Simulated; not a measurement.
# Pd4Zr4S8, r2SCAN: a self-consistent calculation at fixed positions

Program: an electronic-structure code (development build), plane waves with its own PAW datasets. The cell is a known structure type with other elements put in, then strained and with its atoms displaced. It was generated, and needn't be a real material.

## Input

Lengths are in Å, energies in eV and positions fractional. Keys for the starting density, mixing and convergence are left out.

```yaml
crystal:
  lattice:
    - [3.618323, 0.098127, 0.028705]
    - [0.335288, 12.373312, -0.005185]
    - [0.049929, -0.00264, 6.835899]
  atoms:
    - { symbol: Pd, position: [0.996545, 0.357526, 0.566148] }
    - { symbol: Pd, position: [0.998587, 0.643196, 0.070543] }
    - { symbol: Pd, position: [0.012737, 0.150602, 0.246432] }
    - { symbol: Pd, position: [0.987283, 0.846935, 0.74834] }
    - { symbol: Zr, position: [0.503837, 0.394722, 0.08707] }
    - { symbol: Zr, position: [0.489274, 0.601083, 0.579878] }
    - { symbol: Zr, position: [0.485658, 0.100693, 0.757489] }
    - { symbol: Zr, position: [0.498723, 0.886473, 0.238795] }
    - { symbol: S, position: [0.982169, 0.522289, 0.295] }
    - { symbol: S, position: [0.998999, 0.48922, 0.8028] }
    - { symbol: S, position: [0.993251, 0.234194, 0.983677] }
    - { symbol: S, position: [0.023186, 0.759157, 0.475254] }
    - { symbol: S, position: [0.495624, 0.285146, 0.463853] }
    - { symbol: S, position: [0.519427, 0.7201, 0.953647] }
    - { symbol: S, position: [0.001149, 0.030483, 0.457318] }
    - { symbol: S, position: [0.975607, 0.971589, 0.954653] }
kpoints:
  mp_grid: { grid: [5, 2, 3], shift: [0.5, 0.0, 0.5] }
magnetization:
  spin_polarized: false
scf:
  occupations: { method: fermi_dirac, width: 0.1334 }
  lower_state_search: "off"
hamiltonian:
  pseudopotentials: { kind: paw }
  xc: r2scan
basis:
  ecutwfc: 500
```

## Result

- Free energy: -51980.4409 eV per cell, -3248.7776 eV per atom (its zero depends on the PAW datasets)
- Energy extrapolated to zero smearing: -51980.1388 eV per cell
- Valence electrons: 168
- k-points at the start of the run: 16
- Spin: not polarised

Electrons near each atom are the smooth valence density's integral over a sphere (radii in Å: Pd 1.40, Zr 1.40, S 1.32). The spheres may overlap, only waves up to 11 Å⁻¹ are summed, and the values aren't ionic charges.

| Atom | Electrons |
|---|---|
| Pd 1 | 17.82 |
| Pd 2 | 17.88 |
| Pd 3 | 17.81 |
| Pd 4 | 17.71 |
| Zr 5 | 9.71 |
| Zr 6 | 9.76 |
| Zr 7 | 9.67 |
| Zr 8 | 9.65 |
| S 9 | 5.64 |
| S 10 | 5.53 |
| S 11 | 5.71 |
| S 12 | 5.61 |
| S 13 | 5.78 |
| S 14 | 5.73 |
| S 15 | 5.66 |
| S 16 | 5.70 |

Long-wave Fourier components of the smooth valence density, as its integral over the cell times exp(-iG·r), in electrons:

| h k l | d, Å | Re | Im |
|---|---|---|---|
| 0 1 0 | 12.360 | -3.46 | 1.07 |
| 0 0 1 | 6.835 | 1.11 | -0.74 |
| 0 2 0 | 6.180 | -8.21 | -0.58 |
| 0 1 -1 | 5.985 | 11.9 | 12.6 |
| 0 1 1 | 5.978 | -8.72 | 14.3 |
| 0 2 -1 | 4.587 | 17.0 | -14.8 |
| 0 2 1 | 4.581 | -17.3 | -12.3 |
| 0 3 0 | 4.120 | -0.82 | -1.05 |
| 1 0 0 | 3.614 | 38.7 | 0.29 |
| 0 3 -1 | 3.531 | -5.82 | 2.57 |
| 0 3 1 | 3.526 | 3.68 | 3.77 |
| 1 1 0 | 3.521 | -0.72 | -0.54 |
| 1 -1 0 | 3.419 | 2.22 | -0.54 |
| 0 0 2 | 3.418 | -3.57 | -20.2 |

This state isn't known to be the ground state.
